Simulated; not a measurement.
# LuI3, PBE: a self-consistent calculation at fixed positions

Program: an electronic-structure code (development build), plane waves with its own PAW datasets. The system is an isolated atom, molecule or cluster in a periodic box.

## Input

Lengths are in Å, energies in eV and positions fractional. Keys for the starting density, mixing and convergence are left out.

```yaml
crystal:
  lattice:
    - [13.35972, 0.0, 0.0]
    - [0.0, 15.933002, 0.0]
    - [0.0, 0.0, 15.501647]
  atoms:
    - { symbol: Lu, position: [0.521184168, 0.514671579, 0.542773264] }
    - { symbol: I, position: [0.574568265, 0.352943507, 0.637235361] }
    - { symbol: I, position: [0.420925684, 0.647056493, 0.636567408] }
    - { symbol: I, position: [0.579074316, 0.538940576, 0.362764639] }
kpoints:
  mp_grid: { grid: [1, 1, 1], shift: [0.0, 0.0, 0.0] }
magnetization:
  spin_polarized: false
scf:
  occupations: { method: fermi_dirac }
  lower_state_search: "off"
hamiltonian:
  pseudopotentials: { kind: paw }
  xc: pbe
basis:
  ecutwfc: 420
```

## Result

- Free energy: -37274.2584 eV per cell, -9318.5646 eV per atom (its zero depends on the PAW datasets)
- Energy extrapolated to zero smearing: -37274.2584 eV per cell
- Valence electrons: 76
- k-points at the start of the run: 1
- Spin: not polarised

Electrons near each atom are the smooth valence density's integral over a sphere (radii in Å: Lu 1.40, I 1.40). The spheres may overlap, only waves up to 11 Å⁻¹ are summed, and the values aren't ionic charges.

| Atom | Electrons |
|---|---|
| Lu 1 | 22.61 |
| I 2 | 15.05 |
| I 3 | 15.08 |
| I 4 | 15.08 |

Long-wave Fourier components of the smooth valence density, as its integral over the cell times exp(-iG·r), in electrons:

| h k l | d, Å | Re | Im |
|---|---|---|---|
| 0 1 0 | 15.933 | -60.5 | 6.24 |
| 0 0 1 | 15.502 | -56.0 | 19.1 |
| 1 0 0 | 13.360 | -67.8 | 10.7 |
| 0 1 1 | 11.111 | 48.4 | -13.9 |
| 0 1 -1 | 11.111 | 43.4 | 4.48 |
| 1 1 0 | 10.237 | 64.4 | -15.8 |
| 1 -1 0 | 10.237 | 44.5 | -4.97 |
| 1 0 1 | 10.120 | 55.9 | -25.0 |
| 1 0 -1 | 10.120 | 45.2 | 9.36 |
| 1 1 1 | 8.543 | -55.3 | 30.6 |
| 1 1 -1 | 8.543 | -41.0 | -7.12 |
| 1 -1 1 | 8.543 | -38.4 | 1.88 |
| 1 -1 -1 | 8.543 | -32.8 | 4.97 |
| 0 2 0 | 7.966 | 27.8 | -11.5 |

This state isn't known to be the ground state.
